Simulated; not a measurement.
# Cd4Ca2, r2SCAN: a self-consistent calculation at fixed positions

Program: an electronic-structure code (development build), plane waves with its own PAW datasets. The cell is a known structure type with other elements put in, then strained and with its atoms displaced. It was generated, and needn't be a real material.

## Input

Lengths are in Å, energies in eV and positions fractional. Keys for the starting density, mixing and convergence are left out.

```yaml
crystal:
  lattice:
    - [4.583597, 0.089059, -0.187902]
    - [-2.214671, 4.163913, 0.154807]
    - [-0.281986, 0.105457, 7.035723]
  atoms:
    - { symbol: Cd, position: [0.346234, 0.657946, 0.26964] }
    - { symbol: Cd, position: [0.713458, 0.243346, 0.808167] }
    - { symbol: Ca, position: [0.922624, 0.967013, 0.04478] }
    - { symbol: Ca, position: [0.060944, 0.031403, 0.482981] }
    - { symbol: Cd, position: [0.331245, 0.667053, 0.770363] }
    - { symbol: Cd, position: [0.619098, 0.298428, 0.233572] }
kpoints:
  mp_grid: { grid: [5, 4, 3], shift: [0.5, 0.5, 0.0] }
magnetization:
  spin_polarized: false
scf:
  occupations: { method: fermi_dirac }
  lower_state_search: "off"
hamiltonian:
  pseudopotentials: { kind: paw }
  xc: r2scan
basis:
  ecutwfc: 500
```

## Result

- Free energy: -36715.5945 eV per cell, -6119.2657 eV per atom (its zero depends on the PAW datasets)
- Energy extrapolated to zero smearing: -36715.5409 eV per cell
- Valence electrons: 100
- k-points at the start of the run: 30
- Spin: not polarised

Electrons near each atom are the smooth valence density's integral over a sphere (radii in Å: Cd 1.40, Ca 1.40). The spheres may overlap, only waves up to 11 Å⁻¹ are summed, and the values aren't ionic charges.

| Atom | Electrons |
|---|---|
| Cd 1 | 19.02 |
| Cd 2 | 19.03 |
| Ca 3 | 8.70 |
| Ca 4 | 8.49 |
| Cd 5 | 18.94 |
| Cd 6 | 19.04 |

Long-wave Fourier components of the smooth valence density, as its integral over the cell times exp(-iG·r), in electrons:

| h k l | d, Å | Re | Im |
|---|---|---|---|
| 0 0 1 | 7.016 | 8.30 | -4.53 |
| 0 1 0 | 4.205 | -7.11 | -3.95 |
| 1 0 0 | 4.084 | -19.5 | 0.02 |
| 1 -1 0 | 3.950 | -22.9 | 11.6 |
| 0 1 1 | 3.658 | -0.83 | -0.83 |
| 1 0 -1 | 3.621 | -0.50 | 4.63 |
| 1 -1 -1 | 3.575 | 3.00 | 12.1 |
| 0 1 -1 | 3.557 | 0.09 | -7.59 |
| 0 0 2 | 3.508 | -42.8 | 12.2 |
| 1 0 1 | 3.444 | -4.77 | 17.7 |
| 1 -1 1 | 3.323 | -15.4 | -10.9 |
| 1 -1 -2 | 2.742 | 39.9 | 2.86 |
| 1 0 -2 | 2.740 | 32.0 | 8.11 |
| 0 1 2 | 2.737 | 26.6 | -3.53 |

This state isn't known to be the ground state.
